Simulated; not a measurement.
# Rh6YAs4, a composed functional: a self-consistent calculation at fixed positions

Program: an electronic-structure code (development build), plane waves with its own PAW datasets. The cell is a known structure type with other elements put in, then strained and with its atoms displaced. It was generated, and needn't be a real material.

## Input

Lengths are in Å, energies in eV and positions fractional. Keys for the starting density, mixing and convergence are left out.

```yaml
crystal:
  lattice:
    - [7.063967, -0.034468, 0.094833]
    - [-3.561833, 6.249886, -0.014343]
    - [0.049451, 0.019915, 3.76989]
  atoms:
    - { symbol: Rh, position: [0.529055, 0.450966, 0.992384] }
    - { symbol: Rh, position: [0.911776, 0.447466, 0.990155] }
    - { symbol: Rh, position: [0.517337, 0.051174, 0.96101] }
    - { symbol: "Y", position: [0.995994, 0.983653, 0.971936] }
    - { symbol: As, position: [0.811355, 0.18782, 0.500868] }
    - { symbol: As, position: [0.371197, 0.18995, 0.522459] }
    - { symbol: As, position: [0.778927, 0.589454, 0.514028] }
    - { symbol: As, position: [0.323473, 0.655286, 0.953908] }
    - { symbol: Rh, position: [0.18103, 0.785519, 0.485657] }
    - { symbol: Rh, position: [0.593701, 0.795872, 0.495219] }
    - { symbol: Rh, position: [0.215698, 0.398257, 0.523427] }
kpoints:
  mp_grid: { grid: [3, 3, 5], shift: [0.0, 0.5, 0.5] }
magnetization:
  spin_polarized: false
scf:
  occupations: { method: fermi_dirac }
  lower_state_search: "off"
hamiltonian:
  pseudopotentials: { kind: paw }
  xc: { exchange: r2scan, correlation: pbesol }
basis:
  ecutwfc: 500
```

## Result

- Free energy: -61893.5788 eV per cell, -5626.6890 eV per atom (its zero depends on the PAW datasets)
- Energy extrapolated to zero smearing: -61893.4894 eV per cell
- Valence electrons: 173
- k-points at the start of the run: 23
- Spin: not polarised

Electrons near each atom are the smooth valence density's integral over a sphere (radii in Å: Rh 1.40, Y 1.40, As 1.40). The spheres may overlap, only waves up to 11 Å⁻¹ are summed, and the values aren't ionic charges.

| Atom | Electrons |
|---|---|
| Rh 1 | 16.69 |
| Rh 2 | 16.55 |
| Rh 3 | 16.51 |
| Y 4 | 8.88 |
| As 5 | 14.55 |
| As 6 | 14.75 |
| As 7 | 14.69 |
| As 8 | 14.84 |
| Rh 9 | 16.54 |
| Rh 10 | 16.62 |
| Rh 11 | 16.76 |

Long-wave Fourier components of the smooth valence density, as its integral over the cell times exp(-iG·r), in electrons:

| h k l | d, Å | Re | Im |
|---|---|---|---|
| 0 1 0 | 6.232 | -18.8 | 0.26 |
| 1 -1 0 | 6.170 | -14.2 | 1.06 |
| 1 0 0 | 6.118 | -18.9 | -3.60 |
| 0 0 1 | 3.769 | -17.0 | 11.9 |
| 1 -2 0 | 3.596 | -5.74 | 3.69 |
| 1 1 0 | 3.566 | -2.96 | -1.75 |
| 2 -1 0 | 3.531 | -6.99 | -2.65 |
| 1 0 1 | 3.250 | -5.01 | -0.78 |
| 1 -1 1 | 3.242 | -12.4 | -5.39 |
| 0 1 1 | 3.240 | -5.08 | -4.34 |
| 0 1 -1 | 3.210 | -8.98 | -2.04 |
| 1 -1 -1 | 3.191 | -9.88 | -3.20 |
| 1 0 -1 | 3.169 | -10.8 | 6.38 |
| 0 2 0 | 3.116 | 1.64 | -3.91 |

This state isn't known to be the ground state.
